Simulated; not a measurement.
# CdMgGa2O6, PBE: a self-consistent calculation at fixed positions

Program: an electronic-structure code (development build), plane waves with its own PAW datasets. The cell is a known structure type with other elements put in, then strained and with its atoms displaced. It was generated, and needn't be a real material.

## Input

Lengths are in Å, energies in eV and positions fractional. Keys for the starting density, mixing and convergence are left out.

```yaml
crystal:
  lattice:
    - [2.597889, 4.558574, -0.043924]
    - [-2.471628, 4.485677, -0.059801]
    - [-0.024759, -3.08011, 5.519506]
  atoms:
    - { symbol: Cd, position: [0.0159, 0.995782, 0.009493] }
    - { symbol: Mg, position: [0.480638, 0.478451, 0.530523] }
    - { symbol: Ga, position: [0.252749, 0.25766, 0.720915] }
    - { symbol: Ga, position: [0.735367, 0.753858, 0.277338] }
    - { symbol: O, position: [0.744823, 0.78111, 0.826252] }
    - { symbol: O, position: [0.319174, 0.78036, 0.84549] }
    - { symbol: O, position: [0.753174, 0.313939, 0.846689] }
    - { symbol: O, position: [0.237605, 0.220147, 0.159604] }
    - { symbol: O, position: [0.678633, 0.212199, 0.136401] }
    - { symbol: O, position: [0.214562, 0.707171, 0.164345] }
kpoints:
  mp_grid: { grid: [4, 4, 4], shift: [0.0, 0.5, 0.0] }
magnetization:
  spin_polarized: false
scf:
  occupations: { method: cold, width: 0.0557 }
  lower_state_search: "off"
hamiltonian:
  pseudopotentials: { kind: paw }
  xc: pbe
basis:
  ecutwfc: 420
```

## Result

- Free energy: -21129.7104 eV per cell, -2112.9710 eV per atom (its zero depends on the PAW datasets)
- Energy extrapolated to zero smearing: -21129.7102 eV per cell
- Valence electrons: 92
- k-points at the start of the run: 32
- Spin: not polarised

Electrons near each atom are the smooth valence density's integral over a sphere (radii in Å: Cd 1.40, Mg 1.40, Ga 1.40, O 0.95). The spheres may overlap, only waves up to 11 Å⁻¹ are summed, and the values aren't ionic charges.

| Atom | Electrons |
|---|---|
| Cd 1 | 21.37 |
| Mg 2 | 8.96 |
| Ga 3 | 11.47 |
| Ga 4 | 11.43 |
| O 5 | 5.52 |
| O 6 | 5.62 |
| O 7 | 5.60 |
| O 8 | 5.66 |
| O 9 | 5.54 |
| O 10 | 5.67 |

Long-wave Fourier components of the smooth valence density, as its integral over the cell times exp(-iG·r), in electrons:

| h k l | d, Å | Re | Im |
|---|---|---|---|
| 0 0 1 | 5.484 | 23.1 | 1.05 |
| 1 1 -1 | 4.385 | 11.9 | -3.73 |
| 1 0 0 | 4.312 | 3.82 | -2.52 |
| 0 1 0 | 4.204 | 8.38 | -0.37 |
| 1 0 -1 | 3.940 | 11.0 | 3.01 |
| 1 1 0 | 3.922 | 9.77 | 0.88 |
| 0 1 -1 | 3.885 | 11.5 | 4.23 |
| 1 1 -2 | 3.078 | 27.6 | 4.33 |
| 1 0 1 | 3.020 | 27.5 | -2.84 |
| 0 1 1 | 2.969 | 30.7 | -2.67 |
| 0 0 2 | 2.742 | -7.31 | -4.61 |
| 1 0 -2 | 2.658 | 20.6 | -1.23 |
| 0 1 -2 | 2.650 | 19.6 | -3.11 |
| 1 1 1 | 2.631 | 16.5 | -1.81 |

This state isn't known to be the ground state.
